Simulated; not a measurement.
# S2CuCr, revPBE: a self-consistent calculation at fixed positions

Program: an electronic-structure code (development build), plane waves with its own PAW datasets. The cell matches entry 1525528 of the Crystallography Open Database, at 0.971 times its volume per atom.

## Input

Lengths are in Å, energies in eV and positions fractional. Keys for the starting density, mixing and convergence are left out.

```yaml
crystal:
  lattice:
    - [1.72395807, 0.99533081, 6.16770014]
    - [-1.72395807, 0.99533081, 6.16770014]
    - [0.0, -1.99065171, 6.16770014]
  atoms:
    - { symbol: S, position: [0.735, 0.735, 0.735] }
    - { symbol: S, position: [0.2579, 0.2579, 0.2579] }
    - { symbol: Cu, position: [0.8517, 0.8517, 0.8517] }
    - { symbol: Cr, position: [0.0, 0.0, 0.0] }
kpoints:
  mp_grid: { grid: [6, 6, 6], shift: [0.0, 0.0, 0.0] }
magnetization:
  spin_polarized: false
scf:
  occupations: { method: fermi_dirac }
  lower_state_search: "off"
hamiltonian:
  pseudopotentials: { kind: paw }
  xc: revpbe
basis:
  ecutwfc: 420
```

## Result

- Free energy: -11820.0699 eV per cell, -2955.0175 eV per atom (its zero depends on the PAW datasets)
- Energy extrapolated to zero smearing: -11819.9792 eV per cell
- Valence electrons: 45
- k-points at the start of the run: 32
- Spin: not polarised

Electrons near each atom are the smooth valence density's integral over a sphere (radii in Å: S 1.32, Cu 1.40, Cr 1.40). The spheres may overlap, only waves up to 11 Å⁻¹ are summed, and the values aren't ionic charges.

| Atom | Electrons |
|---|---|
| S 1 | 5.55 |
| S 2 | 5.55 |
| Cu 3 | 18.68 |
| Cr 4 | 13.53 |

Long-wave Fourier components of the smooth valence density, as its integral over the cell times exp(-iG·r), in electrons:

| h k l | d, Å | Re | Im |
|---|---|---|---|
| 1 1 1 | 6.168 | -1.99 | 6.09 |
| 2 2 2 | 3.084 | 15.9 | -10.1 |
| 0 1 0 | 2.948 | 17.5 | 11.6 |
| 1 0 0 | 2.948 | 17.5 | 11.6 |
| 0 0 1 | 2.948 | 17.5 | 11.6 |
| 0 1 1 | 2.842 | 0.25 | 13.4 |
| 1 1 0 | 2.842 | 0.25 | 13.4 |
| 1 0 1 | 2.842 | 0.25 | 13.4 |
| 1 2 1 | 2.509 | 0.51 | -7.04 |
| 2 1 1 | 2.509 | 0.51 | -7.04 |
| 1 1 2 | 2.509 | 0.51 | -7.04 |
| 1 2 2 | 2.324 | 5.96 | -12.8 |
| 2 2 1 | 2.324 | 5.96 | -12.8 |
| 2 1 2 | 2.324 | 5.96 | -12.8 |

This state isn't known to be the ground state.
